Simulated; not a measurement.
# AgNMn3, PBE: a self-consistent calculation at fixed positions

Program: an electronic-structure code (development build), plane waves with its own PAW datasets. The cell is strained, with displaced atoms. It was generated, and needn't be a real material.

## Input

Lengths are in Å, energies in eV and positions fractional. Keys for the starting density, mixing and convergence are left out.

```yaml
crystal:
  lattice:
    - [3.945659, -0.024863, -0.009008]
    - [-0.024863, 4.009795, 0.09058]
    - [-0.009008, 0.09058, 3.912033]
  atoms:
    - { symbol: Ag, position: [0.067867, 0.96403, 0.012611] }
    - { symbol: "N", position: [0.516364, 0.541386, 0.421367] }
    - { symbol: Mn, position: [0.978889, 0.521207, 0.523169] }
    - { symbol: Mn, position: [0.516766, 0.980244, 0.520029] }
    - { symbol: Mn, position: [0.476389, 0.5182, 0.930715] }
kpoints:
  mp_grid: { grid: [5, 5, 5], shift: [0.5, 0.0, 0.0] }
magnetization:
  spin_polarized: false
scf:
  occupations: { method: fermi_dirac }
  lower_state_search: "off"
hamiltonian:
  pseudopotentials: { kind: paw }
  xc: pbe
basis:
  ecutwfc: 420
```

## Result

- Free energy: -19669.3046 eV per cell, -3933.8609 eV per atom (its zero depends on the PAW datasets)
- Energy extrapolated to zero smearing: -19669.1720 eV per cell
- Valence electrons: 69
- k-points at the start of the run: 63
- Spin: not polarised

Electrons near each atom are the smooth valence density's integral over a sphere (radii in Å: Ag 1.40, N 1.02, Mn 1.40). The spheres may overlap, only waves up to 11 Å⁻¹ are summed, and the values aren't ionic charges.

| Atom | Electrons |
|---|---|
| Ag 1 | 18.31 |
| N 2 | 5.11 |
| Mn 3 | 14.92 |
| Mn 4 | 14.98 |
| Mn 5 | 15.06 |

Long-wave Fourier components of the smooth valence density, as its integral over the cell times exp(-iG·r), in electrons:

| h k l | d, Å | Re | Im |
|---|---|---|---|
| 0 1 0 | 4.006 | -1.18 | 8.87 |
| 1 0 0 | 3.945 | -2.23 | -4.64 |
| 0 0 1 | 3.909 | -1.50 | 5.30 |
| 0 1 1 | 2.864 | 5.14 | -3.48 |
| 1 -1 0 | 2.829 | 2.94 | -4.55 |
| 1 1 0 | 2.794 | 4.67 | -3.41 |
| 1 0 -1 | 2.783 | 4.60 | -5.54 |
| 1 0 1 | 2.771 | 4.72 | -12.2 |
| 0 1 -1 | 2.736 | 5.35 | 4.20 |
| 1 -1 -1 | 2.331 | 30.9 | -3.48 |
| 1 1 1 | 2.305 | 31.5 | -1.34 |
| 1 -1 1 | 2.254 | 27.7 | -4.51 |
| 1 1 -1 | 2.243 | 32.1 | -0.08 |
| 0 2 0 | 2.003 | 31.0 | 0.83 |

This state isn't known to be the ground state.
